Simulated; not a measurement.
# LaMn2Ga2, PBE: a self-consistent calculation at fixed positions

Program: an electronic-structure code (development build), plane waves with its own PAW datasets. The cell is a known structure type with other elements put in, then strained and with its atoms displaced. It was generated, and needn't be a real material.

## Input

Lengths are in Å, energies in eV and positions fractional. Keys for the starting density, mixing and convergence are left out.

```yaml
crystal:
  lattice:
    - [0.051516, 4.078199, 0.005867]
    - [4.115223, 0.051516, 0.082974]
    - [1.974513, 2.05716, -5.289949]
  atoms:
    - { symbol: La, position: [0.012662, 0.013973, 0.009124] }
    - { symbol: Mn, position: [0.689629, 0.223316, 0.538599] }
    - { symbol: Mn, position: [0.222151, 0.74692, 0.550094] }
    - { symbol: Ga, position: [0.372676, 0.405674, 0.233041] }
    - { symbol: Ga, position: [0.653884, 0.615691, 0.727508] }
kpoints:
  mp_grid: { grid: [5, 5, 4], shift: [0.5, 0.5, 0.0] }
magnetization:
  spin_polarized: false
scf:
  occupations: { method: fermi_dirac }
  lower_state_search: "off"
hamiltonian:
  pseudopotentials: { kind: paw }
  xc: pbe
basis:
  ecutwfc: 420
```

## Result

- Free energy: -21613.0213 eV per cell, -4322.6043 eV per atom (its zero depends on the PAW datasets)
- Energy extrapolated to zero smearing: -21612.8910 eV per cell
- Valence electrons: 67
- k-points at the start of the run: 51
- Spin: not polarised

Electrons near each atom are the smooth valence density's integral over a sphere (radii in Å: La 1.40, Mn 1.40, Ga 1.40). The spheres may overlap, only waves up to 11 Å⁻¹ are summed, and the values aren't ionic charges.

| Atom | Electrons |
|---|---|
| La 1 | 8.29 |
| Mn 2 | 14.64 |
| Mn 3 | 14.68 |
| Ga 4 | 12.22 |
| Ga 5 | 12.82 |

Long-wave Fourier components of the smooth valence density, as its integral over the cell times exp(-iG·r), in electrons:

| h k l | d, Å | Re | Im |
|---|---|---|---|
| 0 0 1 | 5.331 | -18.1 | 6.83 |
| 0 1 0 | 3.890 | -8.74 | 0.74 |
| 1 0 0 | 3.811 | -9.60 | -0.04 |
| 1 0 1 | 3.806 | -6.68 | -1.42 |
| 0 1 1 | 3.785 | -9.19 | -1.05 |
| 1 1 1 | 2.932 | 1.72 | -3.18 |
| 1 -1 0 | 2.860 | 1.09 | -3.97 |
| 0 1 -1 | 2.744 | 13.3 | -2.44 |
| 1 0 -1 | 2.682 | 17.4 | -2.17 |
| 1 0 2 | 2.676 | 11.0 | 2.14 |
| 0 0 2 | 2.666 | 2.82 | -14.7 |
| 0 1 2 | 2.636 | 19.0 | 0.61 |
| 1 1 0 | 2.603 | 20.7 | 6.18 |
| 1 -1 1 | 2.548 | 24.7 | -1.52 |

This state isn't known to be the ground state.
